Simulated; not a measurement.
# Ge2Be2Y2, r2SCAN: a self-consistent calculation at fixed positions

Program: an electronic-structure code (development build), plane waves with its own PAW datasets. The cell is a known structure type with other elements put in, at an estimated volume. It was generated, and needn't be a real material.

## Input

Lengths are in Å, energies in eV and positions fractional. Keys for the starting density, mixing and convergence are left out.

```yaml
crystal:
  lattice:
    - [2.097709, 3.633337, 0.0]
    - [-2.097709, 3.633337, 0.0]
    - [0.0, 0.0, 6.952978]
  atoms:
    - { symbol: Ge, position: [0.3333, 0.3334, 0.825] }
    - { symbol: Ge, position: [0.6666, 0.6667, 0.325] }
    - { symbol: Be, position: [0.3333, 0.3334, 0.25] }
    - { symbol: Be, position: [0.6666, 0.6667, 0.75] }
    - { symbol: "Y", position: [0.0, 0.0, 0.0341] }
    - { symbol: "Y", position: [0.0, 0.0, 0.5341] }
kpoints:
  mp_grid: { grid: [5, 5, 3], shift: [0.0, 0.0, 0.5] }
magnetization:
  spin_polarized: false
scf:
  occupations: { method: fermi_dirac }
  lower_state_search: "off"
hamiltonian:
  pseudopotentials: { kind: paw }
  xc: r2scan
basis:
  ecutwfc: 500
```

## Result

- Free energy: -16514.9412 eV per cell, -2752.4902 eV per atom (its zero depends on the PAW datasets)
- Energy extrapolated to zero smearing: -16514.8867 eV per cell
- Valence electrons: 54
- k-points at the start of the run: 24
- Spin: not polarised

Electrons near each atom are the smooth valence density's integral over a sphere (radii in Å: Ge 1.40, Be 1.31, Y 1.40). The spheres may overlap, only waves up to 11 Å⁻¹ are summed, and the values aren't ionic charges.

| Atom | Electrons |
|---|---|
| Ge 1 | 13.22 |
| Ge 2 | 13.22 |
| Be 3 | 1.80 |
| Be 4 | 1.80 |
| Y 5 | 8.99 |
| Y 6 | 8.99 |

Long-wave Fourier components of the smooth valence density, as its integral over the cell times exp(-iG·r), in electrons:

| h k l | d, Å | Re | Im |
|---|---|---|---|
| 0 1 0 | 3.633 | 1.21 | 0.00 |
| 1 0 0 | 3.633 | 1.21 | 0.00 |
| 1 1 0 | 3.633 | 1.21 | 0.00 |
| 0 0 2 | 3.477 | -2.73 | 11.9 |
| 0 1 1 | 3.220 | 14.5 | -7.94 |
| 0 1 -1 | 3.220 | -14.5 | -7.93 |
| 1 0 1 | 3.220 | 14.5 | -7.93 |
| 1 0 -1 | 3.220 | -14.5 | -7.94 |
| 1 1 1 | 3.220 | -14.5 | 7.94 |
| 1 1 -1 | 3.220 | 14.5 | 7.94 |
| 0 1 2 | 2.512 | 12.9 | -10.4 |
| 0 1 -2 | 2.512 | 12.9 | 10.4 |
| 1 0 2 | 2.512 | 12.9 | -10.4 |
| 1 0 -2 | 2.512 | 12.9 | 10.4 |

This state isn't known to be the ground state.
